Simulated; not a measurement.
# Ti10Rh2Sb4, a composed functional: a self-consistent calculation at fixed positions

Program: an electronic-structure code (development build), plane waves with its own PAW datasets. The cell is disordered. It was generated, and needn't be a real material.

## Input

Lengths are in Å, energies in eV and positions fractional. Keys for the starting density, mixing and convergence are left out.

```yaml
crystal:
  lattice:
    - [7.743346, -0.723896, 0.278368]
    - [0.931633, 5.873302, -0.861241]
    - [0.12819, -1.480851, 7.065782]
  atoms:
    - { symbol: Ti, position: [0.699854, 0.658352, 0.444854] }
    - { symbol: Ti, position: [0.568921, 0.185159, 0.697308] }
    - { symbol: Ti, position: [0.264637, 0.517554, 0.053386] }
    - { symbol: Ti, position: [0.003332, 0.852889, 0.357251] }
    - { symbol: Ti, position: [0.435248, 0.0176, 0.020076] }
    - { symbol: Ti, position: [0.783599, 0.113939, 0.194436] }
    - { symbol: Ti, position: [0.918827, 0.470261, 0.038711] }
    - { symbol: Ti, position: [0.205626, 0.316168, 0.65096] }
    - { symbol: Ti, position: [0.746034, 0.738761, 0.844176] }
    - { symbol: Ti, position: [0.125091, 0.231733, 0.256246] }
    - { symbol: Rh, position: [0.588608, 0.427725, 0.088001] }
    - { symbol: Rh, position: [0.380964, 0.501401, 0.406318] }
    - { symbol: Sb, position: [0.267477, 0.888897, 0.690534] }
    - { symbol: Sb, position: [0.875692, 0.332902, 0.559408] }
    - { symbol: Sb, position: [0.062627, 0.833575, 0.965511] }
    - { symbol: Sb, position: [0.940042, 0.049828, 0.7492] }
kpoints:
  mp_grid: { grid: [3, 3, 3], shift: [0.5, 0.0, 0.5] }
magnetization:
  spin_polarized: false
scf:
  occupations: { method: fermi_dirac }
  lower_state_search: "off"
hamiltonian:
  pseudopotentials: { kind: paw }
  xc:
    exchange: { pbe: { weight: 1.0, kappa: 0.869, mu: 0.1706 } }
    correlation: lyp
basis:
  ecutwfc: 420
```

## Result

- Free energy: -63337.4062 eV per cell, -3958.5879 eV per atom (its zero depends on the PAW datasets)
- Energy extrapolated to zero smearing: -63337.0463 eV per cell
- Valence electrons: 214
- k-points at the start of the run: 14
- Spin: not polarised

Electrons near each atom are the smooth valence density's integral over a sphere (radii in Å: Ti 1.40, Rh 1.40, Sb 1.40). The spheres may overlap, only waves up to 11 Å⁻¹ are summed, and the values aren't ionic charges.

| Atom | Electrons |
|---|---|
| Ti 1 | 10.83 |
| Ti 2 | 10.70 |
| Ti 3 | 10.96 |
| Ti 4 | 11.01 |
| Ti 5 | 10.83 |
| Ti 6 | 10.98 |
| Ti 7 | 11.10 |
| Ti 8 | 10.97 |
| Ti 9 | 11.04 |
| Ti 10 | 11.06 |
| Rh 11 | 16.34 |
| Rh 12 | 16.28 |
| Sb 13 | 13.51 |
| Sb 14 | 13.64 |
| Sb 15 | 13.75 |
| Sb 16 | 13.73 |

Long-wave Fourier components of the smooth valence density, as its integral over the cell times exp(-iG·r), in electrons:

| h k l | d, Å | Re | Im |
|---|---|---|---|
| 1 0 0 | 7.732 | 17.4 | 1.75 |
| 0 0 1 | 6.763 | 9.90 | 3.96 |
| 0 1 0 | 5.633 | -7.89 | -12.8 |
| 1 0 1 | 5.355 | 0.02 | 7.78 |
| 0 1 -1 | 5.320 | 9.36 | -18.5 |
| 1 0 -1 | 4.862 | -2.71 | -2.33 |
| 1 1 0 | 4.756 | 23.1 | 3.42 |
| 1 1 -1 | 4.396 | -10.7 | 20.9 |
| 1 -1 0 | 4.374 | 17.9 | -5.94 |
| 1 -1 1 | 4.370 | -4.08 | -31.4 |
| 2 0 0 | 3.866 | -3.12 | 7.16 |
| 0 1 1 | 3.742 | -0.05 | 31.4 |
| 1 1 1 | 3.527 | 5.24 | 2.59 |
| 2 0 1 | 3.507 | 8.39 | -19.2 |

This state isn't known to be the ground state.
